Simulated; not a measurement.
# CsCdCl3, a composed functional: a self-consistent calculation at fixed positions

Program: an electronic-structure code (development build), plane waves with its own PAW datasets. The cell is disordered. It was generated, and needn't be a real material.

## Input

Lengths are in Å, energies in eV and positions fractional. Keys for the starting density, mixing and convergence are left out.

```yaml
crystal:
  lattice:
    - [6.070335, 0.561341, 0.595608]
    - [-0.113243, 5.108492, 3.197121]
    - [0.448552, -1.106773, 4.427104]
  atoms:
    - { symbol: Cs, position: [0.433232, 0.4788, 0.574594] }
    - { symbol: Cd, position: [0.963348, 0.652464, 0.098057] }
    - { symbol: Cl, position: [0.926078, 0.158198, 0.421017] }
    - { symbol: Cl, position: [0.647698, 0.021907, 0.146149] }
    - { symbol: Cl, position: [0.330386, 0.916685, 0.92733] }
kpoints:
  mp_grid: { grid: [3, 3, 4], shift: [0.5, 0.0, 0.0] }
magnetization:
  spin_polarized: false
scf:
  occupations: { method: cold, width: 0.2355 }
  lower_state_search: "off"
hamiltonian:
  pseudopotentials: { kind: paw }
  xc: { exchange: r2scan, correlation: pbe }
basis:
  ecutwfc: 500
```

## Result

- Free energy: -17207.9835 eV per cell, -3441.5967 eV per atom (its zero depends on the PAW datasets)
- Energy extrapolated to zero smearing: -17207.9935 eV per cell
- Valence electrons: 50
- k-points at the start of the run: 19
- Spin: not polarised

Electrons near each atom are the smooth valence density's integral over a sphere (radii in Å: Cs 1.40, Cd 1.40, Cl 1.28). The spheres may overlap, only waves up to 11 Å⁻¹ are summed, and the values aren't ionic charges.

| Atom | Electrons |
|---|---|
| Cs 1 | 6.70 |
| Cd 2 | 18.45 |
| Cl 3 | 6.15 |
| Cl 4 | 6.18 |
| Cl 5 | 6.17 |

Long-wave Fourier components of the smooth valence density, as its integral over the cell times exp(-iG·r), in electrons:

| h k l | d, Å | Re | Im |
|---|---|---|---|
| 1 0 0 | 6.026 | 10.2 | 3.55 |
| 0 1 0 | 5.728 | -2.05 | 10.6 |
| 0 0 1 | 4.321 | 11.8 | -11.2 |
| 1 1 0 | 4.288 | -5.57 | 9.95 |
| 0 1 1 | 4.070 | 5.35 | 16.4 |
| 1 -1 0 | 4.027 | -8.44 | -7.31 |
| 1 0 1 | 3.776 | 16.9 | -9.90 |
| 1 1 1 | 3.693 | -8.24 | 14.8 |
| 1 0 -1 | 3.296 | 0.63 | 11.3 |
| 1 -1 -1 | 3.123 | -8.58 | -19.4 |
| 0 1 -1 | 3.047 | -4.48 | 12.7 |
| 2 0 0 | 3.013 | 13.3 | 10.6 |
| 0 2 0 | 2.864 | 1.43 | -12.5 |
| 1 -1 1 | 2.796 | -13.4 | -8.86 |

This state isn't known to be the ground state.
